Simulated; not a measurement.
# Sn2ZnTm6, PBE: a self-consistent calculation at fixed positions

Program: an electronic-structure code (development build), plane waves with its own PAW datasets. The cell is a known structure type with other elements put in, then strained and with its atoms displaced. It was generated, and needn't be a real material.

## Input

Lengths are in Å, energies in eV and positions fractional. Keys for the starting density, mixing and convergence are left out.

```yaml
crystal:
  lattice:
    - [0.036685, 5.508846, -0.106525]
    - [5.053359, -2.720652, 0.072533]
    - [1.281151, 0.188285, -9.451309]
  atoms:
    - { symbol: Sn, position: [0.17206, 0.289666, 0.770547] }
    - { symbol: Sn, position: [0.875855, 0.69626, 0.237052] }
    - { symbol: Zn, position: [0.045933, 0.022516, 0.97977] }
    - { symbol: Tm, position: [0.480645, 0.000427, 0.709801] }
    - { symbol: Tm, position: [0.519225, 0.067875, 0.283858] }
    - { symbol: Tm, position: [0.318929, 0.60621, 0.064214] }
    - { symbol: Tm, position: [0.728089, 0.423945, 0.914887] }
    - { symbol: Tm, position: [0.216771, 0.354444, 0.389026] }
    - { symbol: Tm, position: [0.814244, 0.702036, 0.592453] }
kpoints:
  mp_grid: { grid: [4, 4, 2], shift: [0.0, 0.5, 0.5] }
magnetization:
  spin_polarized: false
scf:
  occupations: { method: fermi_dirac }
  lower_state_search: "off"
hamiltonian:
  pseudopotentials: { kind: paw }
  xc: pbe
basis:
  ecutwfc: 420
```

## Result

- Free energy: -92837.1990 eV per cell, -10315.2443 eV per atom (its zero depends on the PAW datasets)
- Energy extrapolated to zero smearing: -92836.1423 eV per cell
- Valence electrons: 178
- k-points at the start of the run: 16
- Spin: not polarised

Electrons near each atom are the smooth valence density's integral over a sphere (radii in Å: Sn 1.40, Zn 1.40, Tm 1.40). The spheres may overlap, only waves up to 11 Å⁻¹ are summed, and the values aren't ionic charges.

| Atom | Electrons |
|---|---|
| Sn 1 | 12.47 |
| Sn 2 | 12.30 |
| Zn 3 | 11.39 |
| Tm 4 | 20.88 |
| Tm 5 | 20.86 |
| Tm 6 | 20.90 |
| Tm 7 | 20.94 |
| Tm 8 | 20.87 |
| Tm 9 | 20.85 |

Long-wave Fourier components of the smooth valence density, as its integral over the cell times exp(-iG·r), in electrons:

| h k l | d, Å | Re | Im |
|---|---|---|---|
| 0 0 1 | 9.451 | 7.99 | 1.72 |
| 0 1 0 | 5.028 | -9.33 | -3.65 |
| 1 0 0 | 4.846 | -14.6 | -4.51 |
| 1 -1 0 | 4.813 | 1.83 | -9.58 |
| 0 0 2 | 4.725 | -12.4 | 6.52 |
| 0 1 1 | 4.700 | -11.1 | 4.76 |
| 1 0 1 | 4.492 | -15.1 | -1.23 |
| 1 -1 -1 | 4.340 | -23.2 | -1.23 |
| 1 -1 1 | 4.240 | 1.32 | 3.70 |
| 0 1 -1 | 4.217 | -15.7 | -5.72 |
| 1 0 -1 | 4.152 | 16.5 | -5.41 |
| 0 1 2 | 3.692 | 14.7 | 4.19 |
| 1 0 2 | 3.559 | 32.2 | 3.55 |
| 1 -1 -2 | 3.421 | 27.5 | 7.36 |

This state isn't known to be the ground state.
